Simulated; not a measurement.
# Bi2Cd2I2Se4, Hartree-Fock: a self-consistent calculation at fixed positions

Program: an electronic-structure code (development build), plane waves with its own PAW datasets. The cell is strained, with displaced atoms. It was generated, and needn't be a real material.

## Input

Lengths are in Å, energies in eV and positions fractional. Keys for the starting density, mixing and convergence are left out.

```yaml
crystal:
  lattice:
    - [-0.033151, 4.058139, -0.011904]
    - [6.553395, -2.083079, -0.040415]
    - [0.219035, 0.027704, -9.849306]
  atoms:
    - { symbol: Bi, position: [0.292966, 0.581842, 0.313211] }
    - { symbol: Bi, position: [0.730716, 0.432052, 0.690061] }
    - { symbol: Cd, position: [0.989832, 0.992873, 0.49639] }
    - { symbol: Cd, position: [0.985678, 0.001944, 0.994622] }
    - { symbol: I, position: [0.350947, 0.713539, 0.924043] }
    - { symbol: I, position: [0.628739, 0.27689, 0.077273] }
    - { symbol: Se, position: [0.918194, 0.837729, 0.260828] }
    - { symbol: Se, position: [0.095488, 0.172058, 0.746584] }
    - { symbol: Se, position: [0.378439, 0.720741, 0.559022] }
    - { symbol: Se, position: [0.652978, 0.295262, 0.443486] }
kpoints:
  mp_grid: { grid: [3, 2, 1], shift: [0, 0, 0] }
magnetization:
  spin_polarized: false
scf:
  occupations: { method: methfessel_paxton, width: 0.1598 }
hamiltonian:
  pseudopotentials: { kind: paw }
  xc: hf
basis:
  ecutwfc: 420
```

## Result

The hybrid ran on the mesh above. Its free energy and density were then corrected to a 5×3×2 mesh, by adding the change that a PBE run showed between the two meshes.

- Free energy: -77537.3915 eV per cell, -7753.7392 eV per atom (its zero depends on the PAW datasets)
- Valence electrons: 168
- k-points at the start of the run: 4
- Spin: not polarised

Electrons near each atom are the smooth valence density's integral over a sphere (radii in Å: Bi 1.40, Cd 1.40, I 1.40, Se 1.40). The spheres may overlap, only waves up to 11 Å⁻¹ are summed, and the values aren't ionic charges.

| Atom | Electrons |
|---|---|
| Bi 1 | 12.69 |
| Bi 2 | 12.67 |
| Cd 3 | 18.64 |
| Cd 4 | 18.63 |
| I 5 | 15.22 |
| I 6 | 15.23 |
| Se 7 | 15.28 |
| Se 8 | 15.24 |
| Se 9 | 15.23 |
| Se 10 | 15.20 |

Long-wave Fourier components of the smooth valence density, as its integral over the cell times exp(-iG·r), in electrons:

| h k l | d, Å | Re | Im |
|---|---|---|---|
| 0 0 1 | 9.847 | -12.0 | 0.46 |
| 0 1 0 | 6.534 | 15.4 | 1.26 |
| 0 1 1 | 5.519 | 20.0 | -3.30 |
| 0 1 -1 | 5.372 | -3.21 | -1.33 |
| 0 0 2 | 4.924 | 26.5 | 3.06 |
| 0 1 2 | 3.989 | 12.1 | 1.68 |
| 1 -1 0 | 3.893 | 17.7 | 1.96 |
| 0 1 -2 | 3.878 | 35.3 | -0.47 |
| 1 0 0 | 3.857 | 16.4 | 2.34 |
| 1 -1 -1 | 3.624 | 11.7 | 0.50 |
| 1 -1 1 | 3.617 | -9.29 | 0.10 |
| 1 0 1 | 3.609 | 12.6 | -1.52 |
| 1 0 -1 | 3.574 | -9.05 | -2.87 |
| 0 0 3 | 3.283 | 10.7 | -0.01 |

This state isn't known to be the ground state.
